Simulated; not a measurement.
# O6Pb2TeMg, PBE: a self-consistent calculation at fixed positions

Program: an electronic-structure code (development build), plane waves with its own PAW datasets. The cell is strained, with displaced atoms. It was generated, and needn't be a real material.

## Input

Lengths are in Å, energies in eV and positions fractional. Keys for the starting density, mixing and convergence are left out.

```yaml
crystal:
  lattice:
    - [0.171017, 3.774129, 4.165474]
    - [4.234574, -0.006585, 4.343076]
    - [4.216733, 3.93389, 0.011256]
  atoms:
    - { symbol: O, position: [0.747117, 0.259273, 0.257677] }
    - { symbol: O, position: [0.23429, 0.730214, 0.260857] }
    - { symbol: O, position: [0.26068, 0.734215, 0.744302] }
    - { symbol: O, position: [0.733261, 0.260267, 0.736802] }
    - { symbol: O, position: [0.259222, 0.259601, 0.742407] }
    - { symbol: O, position: [0.730936, 0.742559, 0.249028] }
    - { symbol: Pb, position: [0.266932, 0.241248, 0.238656] }
    - { symbol: Pb, position: [0.759898, 0.740779, 0.747907] }
    - { symbol: Te, position: [0.495563, 0.495799, 0.510561] }
    - { symbol: Mg, position: [0.001694, 0.020062, 0.979919] }
kpoints:
  mp_grid: { grid: [4, 4, 4], shift: [0.0, 0.0, 0.0] }
magnetization:
  spin_polarized: false
scf:
  occupations: { method: fermi_dirac }
  lower_state_search: "off"
hamiltonian:
  pseudopotentials: { kind: paw }
  xc: pbe
basis:
  ecutwfc: 420
```

## Result

- Free energy: -36119.7171 eV per cell, -3611.9717 eV per atom (its zero depends on the PAW datasets)
- Energy extrapolated to zero smearing: -36119.7171 eV per cell
- Valence electrons: 90
- k-points at the start of the run: 36
- Spin: not polarised

Electrons near each atom are the smooth valence density's integral over a sphere (radii in Å: O 0.95, Pb 1.40, Te 1.40, Mg 1.40). The spheres may overlap, only waves up to 11 Å⁻¹ are summed, and the values aren't ionic charges.

| Atom | Electrons |
|---|---|
| O 1 | 5.65 |
| O 2 | 5.69 |
| O 3 | 5.69 |
| O 4 | 5.85 |
| O 5 | 5.67 |
| O 6 | 5.62 |
| Pb 7 | 11.74 |
| Pb 8 | 11.74 |
| Te 9 | 15.16 |
| Mg 10 | 9.48 |

Long-wave Fourier components of the smooth valence density, as its integral over the cell times exp(-iG·r), in electrons:

| h k l | d, Å | Re | Im |
|---|---|---|---|
| 0 1 0 | 4.768 | -6.45 | -1.38 |
| 1 1 1 | 4.762 | -6.00 | -0.02 |
| 0 0 1 | 4.760 | -4.83 | 1.80 |
| 1 0 0 | 4.507 | -5.57 | -0.41 |
| 1 1 0 | 4.242 | 10.5 | 1.15 |
| 0 1 1 | 4.135 | 10.7 | -1.88 |
| 1 0 1 | 3.853 | 10.5 | 0.40 |
| 1 2 1 | 3.032 | 22.1 | 1.24 |
| 0 1 -1 | 2.914 | 21.2 | -0.39 |
| 1 0 -1 | 2.895 | 21.1 | -0.96 |
| 1 1 2 | 2.876 | 21.1 | 0.44 |
| 2 1 1 | 2.794 | 21.0 | -4.02 |
| 1 -1 0 | 2.764 | 20.3 | -1.00 |
| 1 2 0 | 2.583 | -2.10 | -2.62 |

This state isn't known to be the ground state.
